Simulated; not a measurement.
# NiBe7S8, r2SCAN: a self-consistent calculation at fixed positions

Program: an electronic-structure code (development build), plane waves with its own PAW datasets. The cell is a crystal's, with a point defect. It was generated, and needn't be a real material.

## Input

Lengths are in Å, energies in eV and positions fractional. Keys for the starting density, mixing and convergence are left out.

```yaml
crystal:
  lattice:
    - [0.0, 4.93606167, 4.93606167]
    - [4.93606167, 0.0, 4.93606167]
    - [4.93606167, 4.93606167, 0.0]
  atoms:
    - { symbol: Ni, position: [0.0, 0.0, 0.0] }
    - { symbol: Be, position: [0.0, 0.0, 0.5] }
    - { symbol: Be, position: [0.0, 0.5, 0.0] }
    - { symbol: Be, position: [0.0, 0.5, 0.5] }
    - { symbol: Be, position: [0.5, 0.0, 0.0] }
    - { symbol: Be, position: [0.5, 0.0, 0.5] }
    - { symbol: Be, position: [0.5, 0.5, 0.0] }
    - { symbol: Be, position: [0.5, 0.5, 0.5] }
    - { symbol: S, position: [0.125, 0.125, 0.125] }
    - { symbol: S, position: [0.125, 0.125, 0.625] }
    - { symbol: S, position: [0.125, 0.625, 0.125] }
    - { symbol: S, position: [0.125, 0.625, 0.625] }
    - { symbol: S, position: [0.625, 0.125, 0.125] }
    - { symbol: S, position: [0.625, 0.125, 0.625] }
    - { symbol: S, position: [0.625, 0.625, 0.125] }
    - { symbol: S, position: [0.625, 0.625, 0.625] }
kpoints:
  mp_grid: { grid: [3, 3, 3], shift: [0.0, 0.0, 0.0] }
magnetization:
  spin_polarized: true
  initial_magnetization: 3.0
scf:
  occupations: { method: gaussian, width: 0.066 }
hamiltonian:
  pseudopotentials: { kind: paw }
  xc: r2scan
basis:
  ecutwfc: 500
total_charge: 1
```

## Result

- Free energy: -13767.8866 eV per cell, -860.4929 eV per atom (its zero depends on the PAW datasets)
- Energy extrapolated to zero smearing: -13767.8825 eV per cell
- Valence electrons: 79
- k-points at the start of the run: 4
- Spin: collinear
- Total spin moment of the cell: about 2.8 μB

Electrons near each atom are the smooth valence density's integral over a sphere (radii in Å: Ni 1.38, Be 1.31, S 1.32). The spheres may overlap, only waves up to 11 Å⁻¹ are summed, and the values aren't ionic charges. The spin moments are the program's own, from other spheres that don't overlap.

| Atom | Electrons | Spin moment, μB |
|---|---|---|
| Ni 1 | 18.05 | 1.50 |
| Be 2 | 2.18 | 0.01 |
| Be 3 | 2.18 | 0.01 |
| Be 4 | 2.18 | 0.01 |
| Be 5 | 2.18 | 0.01 |
| Be 6 | 2.18 | 0.01 |
| Be 7 | 2.18 | 0.01 |
| Be 8 | 2.20 | 0.00 |
| S 9 | 5.57 | 0.15 |
| S 10 | 5.57 | 0.15 |
| S 11 | 5.57 | 0.15 |
| S 12 | 5.52 | 0.00 |
| S 13 | 5.57 | 0.15 |
| S 14 | 5.52 | 0.00 |
| S 15 | 5.52 | 0.00 |
| S 16 | 5.52 | 0.00 |

Long-wave Fourier components of the smooth valence density, as its integral over the cell times exp(-iG·r), in electrons:

| h k l | d, Å | Re | Im |
|---|---|---|---|
| 0 0 1 | 5.700 | 14.9 | 0.10 |
| 0 1 0 | 5.700 | 14.9 | 0.10 |
| 1 0 0 | 5.700 | 14.9 | 0.10 |
| 1 1 1 | 5.700 | 14.9 | -0.10 |
| 0 1 1 | 4.936 | 14.7 | 0.00 |
| 1 0 1 | 4.936 | 14.7 | 0.00 |
| 1 1 0 | 4.936 | 14.7 | 0.00 |
| 0 1 -1 | 3.490 | 13.6 | 0.00 |
| 1 0 -1 | 3.490 | 13.6 | 0.00 |
| 1 1 2 | 3.490 | 13.6 | 0.00 |
| 1 2 1 | 3.490 | 13.6 | 0.00 |
| 1 -1 0 | 3.490 | 13.6 | 0.00 |
| 2 1 1 | 3.490 | 13.6 | 0.00 |
| 0 1 2 | 2.977 | 12.9 | 0.02 |

This state isn't known to be the ground state.
